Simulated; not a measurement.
# TeCu2Na2O6, PBE: a self-consistent calculation at fixed positions

Program: an electronic-structure code (development build), plane waves with its own PAW datasets. The cell is disordered. It was generated, and needn't be a real material.

## Input

Lengths are in Å, energies in eV and positions fractional. Keys for the starting density, mixing and convergence are left out.

```yaml
crystal:
  lattice:
    - [4.399405, -0.6162, -0.404173]
    - [1.315915, 5.505902, -0.694937]
    - [-0.261275, 0.300117, 5.432952]
  atoms:
    - { symbol: Te, position: [0.935346, 0.672372, 0.993596] }
    - { symbol: Cu, position: [0.555156, 0.216757, 0.557798] }
    - { symbol: Cu, position: [0.499484, 0.484337, 0.168145] }
    - { symbol: Na, position: [0.095307, 0.185475, 0.891423] }
    - { symbol: Na, position: [0.215576, 0.804009, 0.501223] }
    - { symbol: O, position: [0.494177, 0.961232, 0.214557] }
    - { symbol: O, position: [0.718945, 0.712515, 0.456614] }
    - { symbol: O, position: [0.61504, 0.146055, 0.981386] }
    - { symbol: O, position: [0.870409, 0.012594, 0.203534] }
    - { symbol: O, position: [0.941268, 0.493649, 0.618054] }
    - { symbol: O, position: [0.116493, 0.217289, 0.332887] }
kpoints:
  mp_grid: { grid: [4, 3, 4], shift: [0.5, 0.5, 0.5] }
magnetization:
  spin_polarized: false
scf:
  occupations: { method: fermi_dirac }
  lower_state_search: "off"
hamiltonian:
  pseudopotentials: { kind: paw }
  xc: pbe
basis:
  ecutwfc: 420
```

## Result

- Free energy: -26588.9547 eV per cell, -2417.1777 eV per atom (its zero depends on the PAW datasets)
- Energy extrapolated to zero smearing: -26588.8358 eV per cell
- Valence electrons: 108
- k-points at the start of the run: 24
- Spin: not polarised

Electrons near each atom are the smooth valence density's integral over a sphere (radii in Å: Te 1.40, Cu 1.40, Na 1.40, O 0.95). The spheres may overlap, only waves up to 11 Å⁻¹ are summed, and the values aren't ionic charges.

| Atom | Electrons |
|---|---|
| Te 1 | 14.10 |
| Cu 2 | 18.17 |
| Cu 3 | 18.42 |
| Na 4 | 8.53 |
| Na 5 | 8.49 |
| O 6 | 5.40 |
| O 7 | 5.44 |
| O 8 | 5.48 |
| O 9 | 5.48 |
| O 10 | 5.47 |
| O 11 | 5.41 |

Long-wave Fourier components of the smooth valence density, as its integral over the cell times exp(-iG·r), in electrons:

| h k l | d, Å | Re | Im |
|---|---|---|---|
| 0 1 0 | 5.660 | -5.77 | -10.5 |
| 0 0 1 | 5.378 | -0.13 | -15.7 |
| 1 0 0 | 4.393 | -11.1 | 9.04 |
| 0 1 -1 | 4.032 | -13.3 | 2.19 |
| 0 1 1 | 3.778 | -0.21 | 9.46 |
| 1 0 -1 | 3.659 | 10.7 | -10.9 |
| 1 1 0 | 3.642 | 2.83 | 14.4 |
| 1 -1 0 | 3.321 | 3.95 | -19.6 |
| 1 1 -1 | 3.262 | 0.20 | 10.8 |
| 1 0 1 | 3.193 | 10.5 | 15.7 |
| 1 -1 -1 | 2.913 | 7.66 | 25.5 |
| 0 2 0 | 2.830 | -10.4 | -16.8 |
| 1 1 1 | 2.818 | -2.84 | -12.9 |
| 1 -1 1 | 2.746 | 23.7 | -8.95 |

This state isn't known to be the ground state.
